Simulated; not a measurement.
# PdS, PBE +U with spin-orbit coupling: a self-consistent calculation at fixed positions

Program: an electronic-structure code (development build), plane waves with its own PAW datasets. The cell is a known structure type with other elements put in, at an estimated volume. It was generated, and needn't be a real material.

## Input

Lengths are in Å, energies in eV and positions fractional. Keys for the starting density, mixing and convergence are left out.

```yaml
crystal:
  lattice:
    - [0.0, 2.59801793, 2.59801793]
    - [2.59801793, 0.0, 2.59801793]
    - [2.59801793, 2.59801793, 0.0]
  atoms:
    - { symbol: Pd, position: [0.0, 0.0, 0.0] }
    - { symbol: S, position: [0.5, 0.5, 0.5] }
kpoints:
  mp_grid: { grid: [6, 6, 6], shift: [0.0, 0.0, 0.0] }
magnetization:
  noncollinear: true
  spin_orbit: true
scf:
  occupations: { method: fermi_dirac, width: 0.0631 }
hamiltonian:
  pseudopotentials: { kind: paw_fr }
  xc: pbe
  hubbard:
    projectors: all-electron-ortho-atomic
    sites: [{ species: Pd, l: d, u_eff: 2.43 }]
basis:
  ecutwfc: 420
```

## Result

- Free energy: -7876.3424 eV per cell, -3938.1712 eV per atom (its zero depends on the PAW datasets)
- Energy extrapolated to zero smearing: -7876.3332 eV per cell
- Valence electrons: 24
- k-points at the start of the run: 16
- Spin: spinor wavefunctions, with every site's spin moment under 0.01 μB

Electrons near each atom are the smooth valence density's integral over a sphere (radii in Å: Pd 1.40, S 1.32). The spheres may overlap, only waves up to 11 Å⁻¹ are summed, and the values aren't ionic charges.

| Atom | Electrons |
|---|---|
| Pd 1 | 17.18 |
| S 2 | 5.21 |

Eigenvalues of the Hubbard occupation matrices (spin and orbital together):

- Pd 1 4d: 0.80 0.80 0.80 0.80 0.99 0.99 0.99 0.99 0.99 0.99

Long-wave Fourier components of the smooth valence density, as its integral over the cell times exp(-iG·r), in electrons:

| h k l | d, Å | Re | Im |
|---|---|---|---|
| 0 1 0 | 3.000 | 9.09 | 0.00 |
| 1 0 0 | 3.000 | 9.09 | 0.00 |
| 1 1 1 | 3.000 | 9.09 | 0.00 |
| 0 0 1 | 3.000 | 9.09 | 0.00 |
| 0 1 1 | 2.598 | 12.1 | 0.00 |
| 1 0 1 | 2.598 | 12.1 | 0.00 |
| 1 1 0 | 2.598 | 12.1 | 0.00 |
| 1 1 2 | 1.837 | 6.97 | 0.00 |
| 1 -1 0 | 1.837 | 6.97 | 0.00 |
| 0 1 -1 | 1.837 | 6.97 | 0.00 |
| 1 0 -1 | 1.837 | 6.97 | 0.00 |
| 1 2 1 | 1.837 | 6.97 | 0.00 |
| 2 1 1 | 1.837 | 6.97 | 0.00 |
| 0 2 1 | 1.567 | 4.63 | 0.00 |

This state isn't known to be the ground state.
